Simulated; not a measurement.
# C4O4, a composed functional: a self-consistent calculation at fixed positions

Program: an electronic-structure code (development build), plane waves with its own PAW datasets. The cell is strained, with displaced atoms. It was generated, and needn't be a real material.

## Input

Lengths are in Å, energies in eV and positions fractional. Keys for the starting density, mixing and convergence are left out.

```yaml
crystal:
  lattice:
    - [5.61345026, -0.00854227, -0.00889861]
    - [-0.00854227, 5.59920148, 0.00175022]
    - [-0.00889861, 0.00175022, 5.61354517]
  atoms:
    - { symbol: C, position: [0.96314167, 0.95925434, 0.96701256] }
    - { symbol: C, position: [0.54199285, 0.04193601, 0.46354426] }
    - { symbol: C, position: [0.45969222, 0.53761915, 0.05492937] }
    - { symbol: C, position: [0.03965105, 0.45205697, 0.54928225] }
    - { symbol: O, position: [0.07130508, 0.05672202, 0.06099022] }
    - { symbol: O, position: [0.44722626, 0.93154707, 0.55939285] }
    - { symbol: O, position: [0.561831, 0.42839211, 0.92551021] }
    - { symbol: O, position: [0.93516713, 0.57937655, 0.42348711] }
kpoints:
  mp_grid: { grid: [3, 3, 3], shift: [0.5, 0.5, 0.5] }
magnetization:
  spin_polarized: false
scf:
  occupations: { method: fermi_dirac, width: 0.1386 }
  lower_state_search: "off"
hamiltonian:
  pseudopotentials: { kind: paw }
  xc: { exchange: { pbe: 0.51, slater: 0.49 }, correlation: pbe }
basis:
  ecutwfc: 420
```

## Result

- Free energy: -3194.5730 eV per cell, -399.3216 eV per atom (its zero depends on the PAW datasets)
- Energy extrapolated to zero smearing: -3194.5730 eV per cell
- Valence electrons: 40
- k-points at the start of the run: 14
- Spin: not polarised

Electrons near each atom are the smooth valence density's integral over a sphere (radii in Å: C 1.06, O 0.95). The spheres may overlap, only waves up to 11 Å⁻¹ are summed, and the values aren't ionic charges.

| Atom | Electrons |
|---|---|
| C 1 | 5.73 |
| C 2 | 5.68 |
| C 3 | 4.84 |
| C 4 | 4.55 |
| O 5 | 6.34 |
| O 6 | 6.32 |
| O 7 | 6.02 |
| O 8 | 5.91 |

Long-wave Fourier components of the smooth valence density, as its integral over the cell times exp(-iG·r), in electrons:

| h k l | d, Å | Re | Im |
|---|---|---|---|
| 0 0 1 | 5.614 | -0.01 | -0.31 |
| 1 0 0 | 5.613 | -0.27 | 0.15 |
| 0 1 0 | 5.599 | 0.45 | 0.38 |
| 1 0 -1 | 3.976 | 0.84 | 3.84 |
| 1 -1 0 | 3.970 | 0.37 | -4.74 |
| 0 1 1 | 3.966 | 0.81 | -4.61 |
| 0 1 -1 | 3.963 | -0.83 | -4.56 |
| 1 0 1 | 3.963 | 0.51 | -5.10 |
| 1 1 0 | 3.958 | -0.05 | -3.39 |
| 1 -1 -1 | 3.246 | 22.4 | -0.02 |
| 1 1 -1 | 3.238 | 22.2 | -1.18 |
| 1 -1 1 | 3.237 | 21.5 | -1.60 |
| 1 1 1 | 3.232 | 22.4 | 0.89 |
| 0 0 2 | 2.807 | 17.5 | 0.35 |

This state isn't known to be the ground state.
